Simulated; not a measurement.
# C2Li2, PBEsol: a self-consistent calculation at fixed positions

Program: an electronic-structure code (development build), plane waves with its own PAW datasets. The cell matches entry 1521871 of the Crystallography Open Database, at 1.045 times its volume per atom.

## Input

Lengths are in Å, energies in eV and positions fractional. Keys for the starting density, mixing and convergence are left out.

```yaml
crystal:
  lattice:
    - [-1.852897, 2.451182, 2.757225]
    - [3.705794, 0.0, 0.0]
    - [1.852897, 2.451182, -2.757225]
  atoms:
    - { symbol: C, position: [0.1269, 0.0, 0.1269] }
    - { symbol: C, position: [0.8731, 0.0, 0.8731] }
    - { symbol: Li, position: [0.736, 0.236, 0.264] }
    - { symbol: Li, position: [0.264, 0.764, 0.736] }
kpoints:
  mp_grid: { grid: [5, 6, 5], shift: [0.5, 0.0, 0.5] }
magnetization:
  spin_polarized: false
scf:
  occupations: { method: fermi_dirac }
  lower_state_search: "off"
hamiltonian:
  pseudopotentials: { kind: paw }
  xc: pbesol
basis:
  ecutwfc: 420
```

## Result

- Free energy: -899.0562 eV per cell, -224.7641 eV per atom (its zero depends on the PAW datasets)
- Energy extrapolated to zero smearing: -899.0562 eV per cell
- Valence electrons: 14
- k-points at the start of the run: 48
- Spin: not polarised

Electrons near each atom are the smooth valence density's integral over a sphere (radii in Å: C 1.06, Li 1.40). The spheres may overlap, only waves up to 11 Å⁻¹ are summed, and the values aren't ionic charges.

| Atom | Electrons |
|---|---|
| C 1 | 4.24 |
| C 2 | 4.24 |
| Li 3 | 2.85 |
| Li 4 | 2.85 |

Long-wave Fourier components of the smooth valence density, as its integral over the cell times exp(-iG·r), in electrons:

| h k l | d, Å | Re | Im |
|---|---|---|---|
| 0 0 1 | 3.664 | 3.54 | 0.00 |
| 1 0 0 | 3.664 | 3.54 | 0.00 |
| 0 1 0 | 3.076 | 5.29 | 0.00 |
| 1 -1 -1 | 3.076 | 5.29 | 0.00 |
| 0 1 1 | 2.956 | -0.50 | 0.00 |
| 1 -1 0 | 2.956 | -0.50 | 0.00 |
| 1 0 -1 | 2.757 | 0.87 | 0.00 |
| 1 0 1 | 2.451 | 3.24 | 0.00 |
| 1 -1 -2 | 2.016 | 4.66 | 0.00 |
| 0 1 -1 | 2.016 | 4.66 | 0.00 |
| 1 1 0 | 2.016 | 4.66 | 0.00 |
| 2 -1 -1 | 2.016 | 4.66 | 0.00 |
| 0 1 2 | 1.917 | 0.26 | 0.00 |
| 1 1 1 | 1.917 | 0.26 | 0.00 |

This state isn't known to be the ground state.
